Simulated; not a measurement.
# O2Sc2SeHo3H6, PBE: a self-consistent calculation at fixed positions

Program: an electronic-structure code (development build), plane waves with its own PAW datasets. The cell is a stack of two films. It was generated, and needn't be a real material.

## Input

Lengths are in Å, energies in eV and positions fractional. Keys for the starting density, mixing and convergence are left out.

```yaml
crystal:
  lattice:
    - [3.765863, 0.073482, 0.024109]
    - [1.819294, -3.086619, -0.091687]
    - [0.109535, 0.544252, 17.346355]
  atoms:
    - { symbol: O, position: [0.708038, 0.882458, 0.294601] }
    - { symbol: O, position: [0.24547, 0.600975, 0.206533] }
    - { symbol: Sc, position: [0.642007, 0.968782, 0.166562] }
    - { symbol: Sc, position: [0.351212, 0.629076, 0.329304] }
    - { symbol: Se, position: [0.999562, 0.30415, 0.065271] }
    - { symbol: Ho, position: [0.294006, 0.220852, 0.528525] }
    - { symbol: Ho, position: [0.639048, 0.514725, 0.697772] }
    - { symbol: Ho, position: [0.036088, 0.77322, 0.871833] }
    - { symbol: H, position: [0.585808, 0.552117, 0.561281] }
    - { symbol: H, position: [0.063098, 0.771668, 0.747603] }
    - { symbol: H, position: [0.245697, 0.131301, 0.924766] }
    - { symbol: H, position: [0.964771, 0.90633, 0.457015] }
    - { symbol: H, position: [0.361196, 0.208099, 0.650872] }
    - { symbol: H, position: [0.683833, 0.469551, 0.840183] }
kpoints:
  mp_grid: { grid: [6, 6, 1], shift: [0.5, 0.0, 0.5] }
magnetization:
  spin_polarized: false
scf:
  occupations: { method: fermi_dirac }
  lower_state_search: "off"
hamiltonian:
  pseudopotentials: { kind: paw }
  xc: pbe
basis:
  ecutwfc: 420
```

## Result

- Free energy: -44932.4262 eV per cell, -3209.4590 eV per atom (its zero depends on the PAW datasets)
- Energy extrapolated to zero smearing: -44931.3989 eV per cell
- Valence electrons: 119
- k-points at the start of the run: 18
- Spin: not polarised

Electrons near each atom are the smooth valence density's integral over a sphere (radii in Å: O 0.95, Sc 1.40, Se 1.40, Ho 1.40, H 0.66). The spheres may overlap, only waves up to 11 Å⁻¹ are summed, and the values aren't ionic charges.

| Atom | Electrons |
|---|---|
| O 1 | 5.65 |
| O 2 | 5.67 |
| Sc 3 | 9.68 |
| Sc 4 | 9.58 |
| Se 5 | 14.98 |
| Ho 6 | 18.99 |
| Ho 7 | 19.00 |
| Ho 8 | 18.97 |
| H 9 | 0.70 |
| H 10 | 0.70 |
| H 11 | 0.67 |
| H 12 | 0.61 |
| H 13 | 0.71 |
| H 14 | 0.69 |

Long-wave Fourier components of the smooth valence density, as its integral over the cell times exp(-iG·r), in electrons:

| h k l | d, Å | Re | Im |
|---|---|---|---|
| 0 0 1 | 17.318 | 1.02 | 4.78 |
| 0 0 2 | 8.659 | -7.54 | -10.2 |
| 0 0 3 | 5.773 | -10.2 | 6.63 |
| 0 0 4 | 4.330 | -3.53 | -9.24 |
| 0 0 5 | 3.464 | -40.1 | -2.05 |
| 1 0 0 | 3.279 | 2.97 | -6.80 |
| 1 0 1 | 3.248 | 21.6 | 13.8 |
| 1 0 -1 | 3.197 | 32.3 | 5.95 |
| 1 1 0 | 3.167 | -3.88 | 3.34 |
| 1 1 -1 | 3.129 | -1.14 | -7.36 |
| 0 1 0 | 3.117 | -11.5 | 2.68 |
| 1 0 2 | 3.111 | 23.9 | -7.33 |
| 1 1 1 | 3.103 | 14.2 | 12.7 |
| 0 1 -1 | 3.102 | 5.05 | 21.9 |

This state isn't known to be the ground state.
